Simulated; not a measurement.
# Mo2As4, PBE: a self-consistent calculation at fixed positions

Program: an electronic-structure code (development build), plane waves with its own PAW datasets. The cell is strained, with displaced atoms. It was generated, and needn't be a real material.

## Input

Lengths are in Å, energies in eV and positions fractional. Keys for the starting density, mixing and convergence are left out.

```yaml
crystal:
  lattice:
    - [-0.009266, 3.212346, 0.026441]
    - [4.369603, -1.618902, 0.000652]
    - [-0.747886, 1.554377, -6.719525]
  atoms:
    - { symbol: Mo, position: [0.806767, 0.366213, 0.69627] }
    - { symbol: Mo, position: [0.200405, 0.632028, 0.277015] }
    - { symbol: As, position: [0.136492, 0.22993, 0.938121] }
    - { symbol: As, position: [0.888902, 0.71577, 0.014579] }
    - { symbol: As, position: [0.684714, 0.821021, 0.604812] }
    - { symbol: As, position: [0.410587, 0.205514, 0.435146] }
kpoints:
  mp_grid: { grid: [6, 4, 3], shift: [0.5, 0.0, 0.5] }
magnetization:
  spin_polarized: false
scf:
  occupations: { method: fermi_dirac, width: 0.0378 }
  lower_state_search: "off"
hamiltonian:
  pseudopotentials: { kind: paw }
  xc: pbe
basis:
  ecutwfc: 420
```

## Result

- Free energy: -29335.7005 eV per cell, -4889.2834 eV per atom (its zero depends on the PAW datasets)
- Energy extrapolated to zero smearing: -29335.6956 eV per cell
- Valence electrons: 88
- k-points at the start of the run: 36
- Spin: not polarised

Electrons near each atom are the smooth valence density's integral over a sphere (radii in Å: Mo 1.40, As 1.40). The spheres may overlap, only waves up to 11 Å⁻¹ are summed, and the values aren't ionic charges.

| Atom | Electrons |
|---|---|
| Mo 1 | 13.41 |
| Mo 2 | 12.83 |
| As 3 | 14.57 |
| As 4 | 14.60 |
| As 5 | 14.45 |
| As 6 | 14.58 |

Long-wave Fourier components of the smooth valence density, as its integral over the cell times exp(-iG·r), in electrons:

| h k l | d, Å | Re | Im |
|---|---|---|---|
| 0 0 1 | 6.730 | -3.24 | 6.32 |
| 0 1 0 | 4.337 | -6.35 | -1.02 |
| 0 1 -1 | 3.849 | -13.1 | 0.92 |
| 0 1 1 | 3.471 | 3.01 | 6.26 |
| 0 0 2 | 3.365 | 13.3 | 0.43 |
| 1 0 0 | 2.967 | 6.73 | 2.64 |
| 1 -1 1 | 2.962 | 2.64 | 5.27 |
| 1 -1 0 | 2.931 | 8.08 | -4.97 |
| 1 0 1 | 2.899 | 5.06 | -1.22 |
| 0 1 -2 | 2.817 | -8.32 | -3.05 |
| 1 0 -1 | 2.562 | 36.6 | -6.24 |
| 1 -1 2 | 2.533 | 28.1 | -6.62 |
| 0 1 2 | 2.524 | 26.0 | -1.81 |
| 1 -1 -1 | 2.478 | 12.1 | -5.36 |

This state isn't known to be the ground state.
